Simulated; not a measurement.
# Y3Ga, PBE: a self-consistent calculation at fixed positions

Program: an electronic-structure code (development build), plane waves with its own PAW datasets. The cell is a known structure type with other elements put in, then strained and with its atoms displaced. It was generated, and needn't be a real material.

## Input

Lengths are in Å, energies in eV and positions fractional. Keys for the starting density, mixing and convergence are left out.

```yaml
crystal:
  lattice:
    - [4.725877, -0.077815, -0.042666]
    - [-0.077815, 4.804385, -0.105462]
    - [-0.042666, -0.105462, 4.723682]
  atoms:
    - { symbol: "Y", position: [0.974381, 0.516523, 0.547791] }
    - { symbol: "Y", position: [0.591793, 0.987801, 0.521496] }
    - { symbol: "Y", position: [0.506971, 0.518514, 0.018052] }
    - { symbol: Ga, position: [0.004982, 0.072753, 0.953064] }
kpoints:
  mp_grid: { grid: [4, 4, 4], shift: [0.0, 0.5, 0.0] }
magnetization:
  spin_polarized: false
scf:
  occupations: { method: fermi_dirac, width: 0.0133 }
  lower_state_search: "off"
hamiltonian:
  pseudopotentials: { kind: paw }
  xc: pbe
basis:
  ecutwfc: 420
```

## Result

- Free energy: -15329.0586 eV per cell, -3832.2647 eV per atom (its zero depends on the PAW datasets)
- Energy extrapolated to zero smearing: -15329.0577 eV per cell
- Valence electrons: 46
- k-points at the start of the run: 32
- Spin: not polarised

Electrons near each atom are the smooth valence density's integral over a sphere (radii in Å: Y 1.40, Ga 1.40). The spheres may overlap, only waves up to 11 Å⁻¹ are summed, and the values aren't ionic charges.

| Atom | Electrons |
|---|---|
| Y 1 | 9.01 |
| Y 2 | 9.02 |
| Y 3 | 8.95 |
| Ga 4 | 12.00 |

Long-wave Fourier components of the smooth valence density, as its integral over the cell times exp(-iG·r), in electrons:

| h k l | d, Å | Re | Im |
|---|---|---|---|
| 0 1 0 | 4.799 | 2.15 | -2.59 |
| 1 0 0 | 4.723 | 4.42 | 5.60 |
| 0 0 1 | 4.720 | 3.15 | 5.75 |
| 0 1 -1 | 3.443 | 1.16 | -6.76 |
| 1 -1 0 | 3.424 | 4.39 | 6.52 |
| 1 0 -1 | 3.371 | 3.43 | -8.67 |
| 1 1 0 | 3.312 | 3.33 | -3.00 |
| 1 0 1 | 3.307 | 2.19 | 0.42 |
| 0 1 1 | 3.292 | 3.44 | -2.16 |
| 1 -1 1 | 2.795 | 19.4 | 1.97 |
| 1 1 -1 | 2.769 | 19.7 | -6.36 |
| 1 -1 -1 | 2.748 | 21.2 | 2.19 |
| 1 1 1 | 2.656 | 20.5 | -6.49 |
| 0 2 0 | 2.399 | 16.3 | -7.38 |

This state isn't known to be the ground state.
